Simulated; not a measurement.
# Ca2Cd4Sb4Bi, r2SCAN: a self-consistent calculation at fixed positions

Program: an electronic-structure code (development build), plane waves with its own PAW datasets. The cell is a crystal's, with a point defect. It was generated, and needn't be a real material.

## Input

Lengths are in Å, energies in eV and positions fractional. Keys for the starting density, mixing and convergence are left out.

```yaml
crystal:
  lattice:
    - [7.245863, 4.189458, -0.063021]
    - [-2.421755, 4.20066, -0.007491]
    - [-0.04612, -0.040995, 7.984992]
  atoms:
    - { symbol: Ca, position: [0.998888, 0.982439, 0.98582] }
    - { symbol: Ca, position: [0.500599, 0.513186, 0.003474] }
    - { symbol: Cd, position: [0.173079, 0.499721, 0.627196] }
    - { symbol: Cd, position: [0.651548, 0.966564, 0.63133] }
    - { symbol: Cd, position: [0.332493, 0.001841, 0.362049] }
    - { symbol: Cd, position: [0.816738, 0.523774, 0.397757] }
    - { symbol: Sb, position: [0.171834, 0.513159, 0.229407] }
    - { symbol: Sb, position: [0.649802, 0.978585, 0.257023] }
    - { symbol: Sb, position: [0.319686, 0.980882, 0.76311] }
    - { symbol: Sb, position: [0.828607, 0.479941, 0.748473] }
    - { symbol: Bi, position: [0.520141, 0.526462, 0.592902] }
kpoints:
  mp_grid: { grid: [2, 4, 3], shift: [0.0, 0.5, 0.0] }
magnetization:
  spin_polarized: false
scf:
  occupations: { method: fermi_dirac, width: 0.021 }
  lower_state_search: "off"
hamiltonian:
  pseudopotentials: { kind: paw }
  xc: r2scan
basis:
  ecutwfc: 500
```

## Result

- Free energy: -75124.3461 eV per cell, -6829.4860 eV per atom (its zero depends on the PAW datasets)
- Energy extrapolated to zero smearing: -75124.3439 eV per cell
- Valence electrons: 175
- k-points at the start of the run: 12
- Spin: not polarised

Electrons near each atom are the smooth valence density's integral over a sphere (radii in Å: Ca 1.40, Cd 1.40, Sb 1.40, Bi 1.40). The spheres may overlap, only waves up to 11 Å⁻¹ are summed, and the values aren't ionic charges.

| Atom | Electrons |
|---|---|
| Ca 1 | 8.28 |
| Ca 2 | 8.33 |
| Cd 3 | 18.70 |
| Cd 4 | 19.00 |
| Cd 5 | 18.69 |
| Cd 6 | 18.70 |
| Sb 7 | 13.12 |
| Sb 8 | 13.19 |
| Sb 9 | 13.18 |
| Sb 10 | 13.22 |
| Bi 11 | 13.17 |

Long-wave Fourier components of the smooth valence density, as its integral over the cell times exp(-iG·r), in electrons:

| h k l | d, Å | Re | Im |
|---|---|---|---|
| 1 0 0 | 8.369 | -18.3 | -0.09 |
| 0 0 1 | 7.984 | -44.2 | 9.71 |
| 1 0 -1 | 5.821 | 14.7 | -3.11 |
| 1 0 1 | 5.734 | 9.07 | -8.90 |
| 0 1 0 | 4.849 | -11.5 | 11.7 |
| 1 1 0 | 4.198 | -31.8 | -7.87 |
| 1 -1 0 | 4.193 | -25.3 | 0.46 |
| 2 0 0 | 4.185 | -32.0 | -7.31 |
| 0 1 -1 | 4.150 | 10.1 | 3.70 |
| 0 1 1 | 4.139 | 10.7 | -11.6 |
| 0 0 2 | 3.992 | -25.5 | -9.44 |
| 1 1 -1 | 3.731 | 25.5 | -2.25 |
| 2 0 -1 | 3.730 | 24.1 | -1.46 |
| 1 -1 -1 | 3.720 | 24.6 | -2.30 |

This state isn't known to be the ground state.
